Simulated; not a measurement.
# Co5Gd, PBE +U: a self-consistent calculation at fixed positions

Program: an electronic-structure code (development build), plane waves with its own PAW datasets. The cell matches entry 1540134 of the Crystallography Open Database, at 0.975 times its volume per atom.

## Input

Lengths are in Å, energies in eV and positions fractional. Keys for the starting density, mixing and convergence are left out.

```yaml
crystal:
  lattice:
    - [4.92057534, 0.0, 0.0]
    - [-2.46028767, 4.26133921, 0.0]
    - [0.0, 0.0, 3.93903805]
  atoms:
    - { symbol: Co, position: [0.5, 0.0, 0.5], spin: 3.0 }
    - { symbol: Co, position: [0.5, 0.5, 0.5], spin: 3.0 }
    - { symbol: Co, position: [0.0, 0.5, 0.5], spin: 3.0 }
    - { symbol: Co, position: [0.3333, 0.6667, 0.0], spin: 3.0 }
    - { symbol: Co, position: [0.6666, 0.3333, 0.0], spin: 3.0 }
    - { symbol: Gd, position: [0.0, 0.0, 0.0], spin: 7.0 }
  symmetry: { detect: false, time_reversal: true }
kpoints:
  mp_grid: { grid: [4, 4, 5], shift: [0.0, 0.0, 0.5] }
magnetization:
  spin_polarized: true
scf:
  occupations: { method: fermi_dirac }
  lower_state_search: "off"
hamiltonian:
  pseudopotentials: { kind: paw }
  xc: pbe
  hubbard:
    projectors: all-electron-ortho-atomic
    sites:
      - { species: Co, l: d, u_eff: 6.63 }
      - { species: Gd, l: f, u_eff: 6.53 }
basis:
  ecutwfc: 420
```

## Result

- Free energy: -34947.8642 eV per cell, -5824.6440 eV per atom (its zero depends on the PAW datasets)
- Energy extrapolated to zero smearing: -34947.8254 eV per cell
- Valence electrons: 103
- k-points at the start of the run: 42
- Spin: collinear
- Total spin moment of the cell: about -1.4 μB

Electrons near each atom are the smooth valence density's integral over a sphere (radii in Å: Co 1.39, Gd 1.40). The spheres may overlap, only waves up to 11 Å⁻¹ are summed, and the values aren't ionic charges. The spin moments are the program's own, from other spheres that don't overlap.

| Atom | Electrons | Spin moment, μB |
|---|---|---|
| Co 1 | 16.92 | -1.82 |
| Co 2 | 16.91 | -1.81 |
| Co 3 | 16.92 | -1.84 |
| Co 4 | 16.93 | -1.82 |
| Co 5 | 16.93 | -1.82 |
| Gd 6 | 15.88 | 7.31 |

Long-wave Fourier components of the smooth valence density, as its integral over the cell times exp(-iG·r), in electrons:

| h k l | d, Å | Re | Im |
|---|---|---|---|
| 1 0 0 | 4.261 | -15.7 | 0.00 |
| 1 -1 0 | 4.261 | -15.7 | 0.00 |
| 0 1 0 | 4.261 | -15.7 | 0.00 |
| 0 0 1 | 3.939 | -1.41 | 0.00 |
| 1 0 1 | 2.893 | 10.0 | 0.00 |
| 1 0 -1 | 2.893 | 10.1 | 0.00 |
| 1 -1 1 | 2.893 | 10.1 | 0.00 |
| 1 -1 -1 | 2.893 | 10.1 | 0.00 |
| 0 1 1 | 2.893 | 10.1 | 0.00 |
| 0 1 -1 | 2.893 | 10.1 | 0.00 |
| 2 -1 0 | 2.460 | 19.7 | 0.01 |
| 1 1 0 | 2.460 | 19.8 | 0.01 |
| 1 -2 0 | 2.460 | 19.7 | 0.01 |
| 2 0 0 | 2.131 | 27.3 | -0.01 |

This state isn't known to be the ground state.
